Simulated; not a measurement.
# In2LiRu, PBE: a self-consistent calculation at fixed positions

Program: an electronic-structure code (development build), plane waves with its own PAW datasets. The cell is strained, with displaced atoms. It was generated, and needn't be a real material.

## Input

Lengths are in Å, energies in eV and positions fractional. Keys for the starting density, mixing and convergence are left out.

```yaml
crystal:
  lattice:
    - [-4.1e-05, 3.172732, 3.174253]
    - [3.17472, 0.000854, 3.173358]
    - [3.175667, 3.172785, -9.4e-05]
  atoms:
    - { symbol: In, position: [0.248458, 0.260386, 0.238244] }
    - { symbol: In, position: [0.744159, 0.743904, 0.745424] }
    - { symbol: Li, position: [0.00444, 0.9959, 0.999324] }
    - { symbol: Ru, position: [0.490311, 0.513958, 0.493909] }
kpoints:
  mp_grid: { grid: [5, 5, 5], shift: [0.0, 0.0, 0.0] }
magnetization:
  spin_polarized: false
scf:
  occupations: { method: fermi_dirac, width: 0.0674 }
  lower_state_search: "off"
hamiltonian:
  pseudopotentials: { kind: paw }
  xc: pbe
basis:
  ecutwfc: 420
```

## Result

- Free energy: -17279.4949 eV per cell, -4319.8737 eV per atom (its zero depends on the PAW datasets)
- Energy extrapolated to zero smearing: -17279.4854 eV per cell
- Valence electrons: 45
- k-points at the start of the run: 63
- Spin: not polarised

Electrons near each atom are the smooth valence density's integral over a sphere (radii in Å: In 1.40, Li 1.40, Ru 1.40). The spheres may overlap, only waves up to 11 Å⁻¹ are summed, and the values aren't ionic charges.

| Atom | Electrons |
|---|---|
| In 1 | 11.69 |
| In 2 | 11.69 |
| Li 3 | 3.03 |
| Ru 4 | 15.27 |

Long-wave Fourier components of the smooth valence density, as its integral over the cell times exp(-iG·r), in electrons:

| h k l | d, Å | Re | Im |
|---|---|---|---|
| 0 0 1 | 3.665 | -8.88 | -0.41 |
| 1 0 0 | 3.665 | -9.51 | -0.77 |
| 1 1 1 | 3.665 | -8.54 | -0.08 |
| 0 1 0 | 3.664 | -10.2 | 1.08 |
| 0 1 1 | 3.175 | -3.70 | -1.05 |
| 1 1 0 | 3.174 | -3.68 | -0.44 |
| 1 0 1 | 3.172 | -3.71 | -0.22 |
| 1 0 -1 | 2.245 | 19.5 | -0.21 |
| 1 1 2 | 2.244 | 19.4 | 1.59 |
| 1 2 1 | 2.244 | 19.4 | 0.05 |
| 2 1 1 | 2.244 | 19.4 | 1.38 |
| 1 -1 0 | 2.244 | 19.4 | 1.34 |
| 0 1 -1 | 2.243 | 19.4 | -1.54 |
| 0 1 2 | 1.915 | -3.83 | 0.12 |

This state isn't known to be the ground state.
